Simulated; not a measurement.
# Al2HgSe4, PBE: a self-consistent calculation at fixed positions

Program: an electronic-structure code (development build), plane waves with its own PAW datasets. The cell is a known structure type with other elements put in, then strained and with its atoms displaced. It was generated, and needn't be a real material.

## Input

Lengths are in Å, energies in eV and positions fractional. Keys for the starting density, mixing and convergence are left out.

```yaml
crystal:
  lattice:
    - [0.000871, 5.84842, 0.001108]
    - [5.848263, 0.000871, -0.000622]
    - [2.925148, 2.92361, -5.469033]
  atoms:
    - { symbol: Al, position: [0.49716, 0.502876, 0.996324] }
    - { symbol: Hg, position: [0.004976, 0.000636, 0.99594] }
    - { symbol: Al, position: [0.756492, 0.249873, 0.495766] }
    - { symbol: Se, position: [0.401331, 0.417287, 0.722769] }
    - { symbol: Se, position: [0.581399, 0.126519, 0.267978] }
    - { symbol: Se, position: [0.87939, 0.869632, 0.720865] }
    - { symbol: Se, position: [0.143282, 0.599776, 0.278787] }
kpoints:
  mp_grid: { grid: [4, 4, 4], shift: [0.0, 0.0, 0.0] }
magnetization:
  spin_polarized: false
scf:
  occupations: { method: fermi_dirac, width: 0.0356 }
  lower_state_search: "off"
hamiltonian:
  pseudopotentials: { kind: paw }
  xc: pbe
basis:
  ecutwfc: 420
```

## Result

- Free energy: -36769.5653 eV per cell, -5252.7950 eV per atom (its zero depends on the PAW datasets)
- Energy extrapolated to zero smearing: -36769.5653 eV per cell
- Valence electrons: 90
- k-points at the start of the run: 36
- Spin: not polarised

Electrons near each atom are the smooth valence density's integral over a sphere (radii in Å: Al 1.40, Hg 1.40, Se 1.40). The spheres may overlap, only waves up to 11 Å⁻¹ are summed, and the values aren't ionic charges.

| Atom | Electrons |
|---|---|
| Al 1 | 2.20 |
| Hg 2 | 18.57 |
| Al 3 | 2.09 |
| Se 4 | 15.07 |
| Se 5 | 15.04 |
| Se 6 | 15.08 |
| Se 7 | 15.06 |

Long-wave Fourier components of the smooth valence density, as its integral over the cell times exp(-iG·r), in electrons:

| h k l | d, Å | Re | Im |
|---|---|---|---|
| 0 0 1 | 5.469 | 7.98 | 0.31 |
| 1 0 0 | 5.158 | 10.5 | -1.58 |
| 0 1 1 | 5.158 | 11.3 | -0.26 |
| 0 1 0 | 5.157 | 11.1 | -0.14 |
| 1 0 1 | 5.157 | 9.64 | 1.42 |
| 1 1 1 | 4.136 | 15.7 | 0.97 |
| 1 -1 0 | 4.135 | 16.1 | 0.04 |
| 1 1 0 | 3.299 | 16.0 | 44.3 |
| 1 -1 -1 | 3.299 | 14.5 | -45.7 |
| 1 1 2 | 3.299 | 14.7 | -44.6 |
| 1 -1 1 | 3.298 | 13.3 | 44.4 |
| 1 0 -1 | 3.095 | 16.5 | -2.30 |
| 0 1 2 | 3.094 | 15.7 | -1.46 |
| 0 1 -1 | 3.094 | 17.3 | 0.11 |

This state isn't known to be the ground state.
